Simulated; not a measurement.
# Mo6Sn2, a composed functional: a self-consistent calculation at fixed positions

Program: an electronic-structure code (development build), plane waves with its own PAW datasets. The cell matches entry 1521796 of the Crystallography Open Database, at 1.049 times its volume per atom.

## Input

Lengths are in Å, energies in eV and positions fractional. Keys for the starting density, mixing and convergence are left out.

```yaml
crystal:
  lattice:
    - [5.176166, 0.0, 0.0]
    - [0.0, 5.176166, 0.0]
    - [0.0, 0.0, 5.176166]
  atoms:
    - { symbol: Mo, position: [0.25, 0.0, 0.5] }
    - { symbol: Mo, position: [0.5, 0.75, 0.0] }
    - { symbol: Mo, position: [0.75, 0.0, 0.5] }
    - { symbol: Mo, position: [0.5, 0.25, 0.0] }
    - { symbol: Mo, position: [0.0, 0.5, 0.75] }
    - { symbol: Mo, position: [0.0, 0.5, 0.25] }
    - { symbol: Sn, position: [0.0, 0.0, 0.0] }
    - { symbol: Sn, position: [0.5, 0.5, 0.5] }
kpoints:
  mp_grid: { grid: [4, 4, 4], shift: [0.5, 0.5, 0.5] }
magnetization:
  spin_polarized: false
scf:
  occupations: { method: fermi_dirac, width: 0.0632 }
  lower_state_search: "off"
hamiltonian:
  pseudopotentials: { kind: paw }
  xc: { exchange: slater, correlation: pbe }
basis:
  ecutwfc: 420
```

## Result

- Free energy: -40424.1332 eV per cell, -5053.0166 eV per atom (its zero depends on the PAW datasets)
- Energy extrapolated to zero smearing: -40424.1123 eV per cell
- Valence electrons: 112
- k-points at the start of the run: 4
- Spin: not polarised

Electrons near each atom are the smooth valence density's integral over a sphere (radii in Å: Mo 1.40, Sn 1.40). The spheres may overlap, only waves up to 11 Å⁻¹ are summed, and the values aren't ionic charges.

| Atom | Electrons |
|---|---|
| Mo 1 | 12.64 |
| Mo 2 | 12.64 |
| Mo 3 | 12.64 |
| Mo 4 | 12.64 |
| Mo 5 | 12.64 |
| Mo 6 | 12.64 |
| Sn 7 | 12.61 |
| Sn 8 | 12.61 |

Long-wave Fourier components of the smooth valence density, as its integral over the cell times exp(-iG·r), in electrons:

| h k l | d, Å | Re | Im |
|---|---|---|---|
| 0 1 1 | 3.660 | 0.55 | 0.00 |
| 0 1 -1 | 3.660 | 0.55 | 0.00 |
| 1 0 1 | 3.660 | 0.55 | 0.00 |
| 1 0 -1 | 3.660 | 0.55 | 0.00 |
| 1 1 0 | 3.660 | 0.55 | 0.00 |
| 1 -1 0 | 3.660 | 0.55 | 0.00 |
| 0 0 2 | 2.588 | 27.1 | 0.00 |
| 0 2 0 | 2.588 | 27.1 | 0.00 |
| 2 0 0 | 2.588 | 27.1 | 0.00 |
| 0 1 2 | 2.315 | 21.8 | 0.00 |
| 0 1 -2 | 2.315 | 21.8 | 0.00 |
| 0 2 1 | 2.315 | -21.8 | 0.00 |
| 0 2 -1 | 2.315 | -21.8 | 0.00 |
| 1 0 2 | 2.315 | -21.8 | 0.00 |

This state isn't known to be the ground state.
